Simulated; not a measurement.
# Pb2SrTi2, HSE06: a self-consistent calculation at fixed positions

Program: an electronic-structure code (development build), plane waves with its own PAW datasets. The cell is a known structure type with other elements put in, at an estimated volume. It was generated, and needn't be a real material.

## Input

Lengths are in Å, energies in eV and positions fractional. Keys for the starting density, mixing and convergence are left out.

```yaml
crystal:
  lattice:
    - [0.0, 4.432998, 0.0]
    - [4.432998, 0.0, 0.0]
    - [2.216499, 2.216499, -5.561127]
  atoms:
    - { symbol: Pb, position: [0.378, 0.378, 0.244], spin: 0.0 }
    - { symbol: Pb, position: [0.622, 0.622, 0.756], spin: 0.0 }
    - { symbol: Sr, position: [0.0, 0.0, 0.0], spin: 0.0 }
    - { symbol: Ti, position: [0.75, 0.25, 0.5], spin: 1.0 }
    - { symbol: Ti, position: [0.25, 0.75, 0.5], spin: 1.0 }
kpoints:
  mp_grid: { grid: [5, 5, 3], shift: [0, 0, 0] }
magnetization:
  spin_polarized: true
scf:
  occupations: { method: fermi_dirac }
hamiltonian:
  pseudopotentials: { kind: paw }
  xc: hse06
basis:
  ecutwfc: 420
```

## Result

- Free energy: -32363.8944 eV per cell, -6472.7789 eV per atom (its zero depends on the PAW datasets)
- Energy extrapolated to zero smearing: -32363.8584 eV per cell
- Valence electrons: 62
- k-points at the start of the run: 24
- Spin: collinear
- Total spin moment of the cell: about 2.1 μB

Electrons near each atom are the smooth valence density's integral over a sphere (radii in Å: Pb 1.40, Sr 1.40, Ti 1.40). The spheres may overlap, only waves up to 11 Å⁻¹ are summed, and the values aren't ionic charges. The spin moments are the program's own, from other spheres that don't overlap.

| Atom | Electrons | Spin moment, μB |
|---|---|---|
| Pb 1 | 12.60 | -0.03 |
| Pb 2 | 12.60 | -0.03 |
| Sr 3 | 8.11 | 0.01 |
| Ti 4 | 11.01 | 0.79 |
| Ti 5 | 11.01 | 0.79 |

Long-wave Fourier components of the smooth valence density, as its integral over the cell times exp(-iG·r), in electrons:

| h k l | d, Å | Re | Im |
|---|---|---|---|
| 0 0 1 | 5.561 | -11.8 | 0.00 |
| 0 1 0 | 4.118 | -7.85 | 0.00 |
| 0 1 1 | 4.118 | -7.85 | 0.00 |
| 1 0 0 | 4.118 | -7.85 | 0.00 |
| 1 0 1 | 4.118 | -7.85 | 0.00 |
| 1 1 1 | 3.135 | 5.60 | 0.00 |
| 1 -1 0 | 3.135 | 5.60 | 0.00 |
| 0 1 2 | 2.844 | 13.8 | 0.00 |
| 0 1 -1 | 2.844 | 13.8 | 0.00 |
| 1 0 2 | 2.844 | 13.8 | 0.00 |
| 1 0 -1 | 2.844 | 13.8 | 0.00 |
| 0 0 2 | 2.781 | 3.80 | 0.00 |
| 1 1 0 | 2.731 | 17.9 | 0.00 |
| 1 1 2 | 2.731 | 17.9 | 0.00 |

This state isn't known to be the ground state.
